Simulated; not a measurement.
# KCd4Sb3, HSE06: a self-consistent calculation at fixed positions

Program: an electronic-structure code (development build), plane waves with its own PAW datasets. The cell is a known structure type with other elements put in, at an estimated volume. It was generated, and needn't be a real material.

## Input

Lengths are in Å, energies in eV and positions fractional. Keys for the starting density, mixing and convergence are left out.

```yaml
crystal:
  lattice:
    - [4.567726, 0.0, 0.0]
    - [-2.283863, 3.955772, 0.0]
    - [-2.283863, 1.318591, 12.374294]
  atoms:
    - { symbol: K, position: [0.5, 0.5, 0.5] }
    - { symbol: Cd, position: [0.09027, 0.90973, 0.27081] }
    - { symbol: Cd, position: [0.90973, 0.09027, 0.72919] }
    - { symbol: Cd, position: [0.30177, 0.69823, 0.90531] }
    - { symbol: Cd, position: [0.69823, 0.30177, 0.09469] }
    - { symbol: Sb, position: [0.22904, 0.77096, 0.68712] }
    - { symbol: Sb, position: [0.77096, 0.22904, 0.31288] }
    - { symbol: Sb, position: [0.0, 0.0, 0.0] }
kpoints:
  mp_grid: { grid: [3, 3, 1], shift: [0, 0, 0] }
magnetization:
  spin_polarized: false
scf:
  occupations: { method: fermi_dirac }
hamiltonian:
  pseudopotentials: { kind: paw }
  xc: hse06
basis:
  ecutwfc: 420
```

## Result

The hybrid ran on the mesh above. Its free energy and density were then corrected to a 5×5×2 mesh, by adding the change that a PBE run showed between the two meshes.

- Free energy: -54038.8780 eV per cell, -6754.8598 eV per atom (its zero depends on the PAW datasets)
- Valence electrons: 134
- k-points at the start of the run: 4
- Spin: not polarised

Electrons near each atom are the smooth valence density's integral over a sphere (radii in Å: K 1.40, Cd 1.40, Sb 1.40). The spheres may overlap, only waves up to 11 Å⁻¹ are summed, and the values aren't ionic charges.

| Atom | Electrons |
|---|---|
| K 1 | 7.85 |
| Cd 2 | 18.85 |
| Cd 3 | 18.85 |
| Cd 4 | 18.75 |
| Cd 5 | 18.75 |
| Sb 6 | 13.35 |
| Sb 7 | 13.35 |
| Sb 8 | 13.26 |

Long-wave Fourier components of the smooth valence density, as its integral over the cell times exp(-iG·r), in electrons:

| h k l | d, Å | Re | Im |
|---|---|---|---|
| 0 0 1 | 12.374 | 21.9 | 0.00 |
| 0 0 2 | 6.187 | -19.3 | 0.00 |
| 0 0 3 | 4.125 | 30.9 | 0.00 |
| 0 1 0 | 3.933 | 23.9 | 0.00 |
| 1 0 0 | 3.933 | 23.9 | 0.00 |
| 1 -1 -1 | 3.933 | 23.9 | 0.00 |
| 0 1 1 | 3.869 | -15.5 | 0.00 |
| 1 0 -1 | 3.869 | -15.5 | 0.00 |
| 1 -1 0 | 3.869 | -15.4 | 0.00 |
| 0 1 -1 | 3.639 | 22.7 | 0.00 |
| 1 0 1 | 3.639 | 22.7 | 0.00 |
| 1 -1 -2 | 3.639 | 22.7 | 0.00 |
| 0 1 2 | 3.491 | -40.9 | 0.00 |
| 1 0 -2 | 3.491 | -40.9 | 0.00 |

This state isn't known to be the ground state.
